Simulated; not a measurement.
# KS2Ga, r2SCAN: a self-consistent calculation at fixed positions

Program: an electronic-structure code (development build), plane waves with its own PAW datasets. The cell is a known structure type with other elements put in, then strained and with its atoms displaced. It was generated, and needn't be a real material.

## Input

Lengths are in Å, energies in eV and positions fractional. Keys for the starting density, mixing and convergence are left out.

```yaml
crystal:
  lattice:
    - [3.533363, -0.016988, 0.017083]
    - [-1.781393, 3.07807, 0.022098]
    - [-1.731848, 1.113982, 8.397454]
  atoms:
    - { symbol: K, position: [0.487976, 0.503148, 0.501566] }
    - { symbol: S, position: [0.27813, 0.741198, 0.793217] }
    - { symbol: S, position: [0.75043, 0.269145, 0.206651] }
    - { symbol: Ga, position: [0.985402, 0.98622, 0.001539] }
kpoints:
  mp_grid: { grid: [6, 6, 2], shift: [0.5, 0.5, 0.5] }
magnetization:
  spin_polarized: false
scf:
  occupations: { method: methfessel_paxton, width: 0.0473 }
  lower_state_search: "off"
hamiltonian:
  pseudopotentials: { kind: paw }
  xc: r2scan
basis:
  ecutwfc: 500
```

## Result

- Free energy: -7146.8691 eV per cell, -1786.7173 eV per atom (its zero depends on the PAW datasets)
- Energy extrapolated to zero smearing: -7146.8691 eV per cell
- Valence electrons: 34
- k-points at the start of the run: 36
- Spin: not polarised

Electrons near each atom are the smooth valence density's integral over a sphere (radii in Å: K 1.40, S 1.32, Ga 1.40). The spheres may overlap, only waves up to 11 Å⁻¹ are summed, and the values aren't ionic charges.

| Atom | Electrons |
|---|---|
| K 1 | 7.84 |
| S 2 | 5.22 |
| S 3 | 5.23 |
| Ga 4 | 11.60 |

Long-wave Fourier components of the smooth valence density, as the integral over the cell of the density times exp(-iG·r), in electrons:

| h k l | d, Å | Re | Im |
|---|---|---|---|
| 0 0 1 | 8.394 | 7.10 | -0.03 |
| 0 0 2 | 4.197 | 9.62 | -0.33 |
| 1 -1 -1 | 3.053 | 3.42 | -0.38 |
| 0 1 0 | 3.039 | 3.41 | 0.89 |
| 1 0 0 | 3.034 | 3.42 | 0.47 |
| 0 1 1 | 2.995 | 8.83 | 0.71 |
| 1 -1 0 | 2.986 | 8.84 | 0.83 |
| 1 0 -1 | 2.951 | 8.84 | 1.79 |
| 0 0 3 | 2.798 | 0.57 | -0.12 |
| 1 -1 -2 | 2.765 | 17.4 | 0.50 |
| 1 0 1 | 2.764 | 17.4 | 0.64 |
| 0 1 -1 | 2.737 | 17.3 | 0.64 |
| 0 1 2 | 2.644 | 2.13 | 0.80 |
| 1 -1 1 | 2.623 | 2.23 | -0.31 |

This state isn't known to be the ground state.
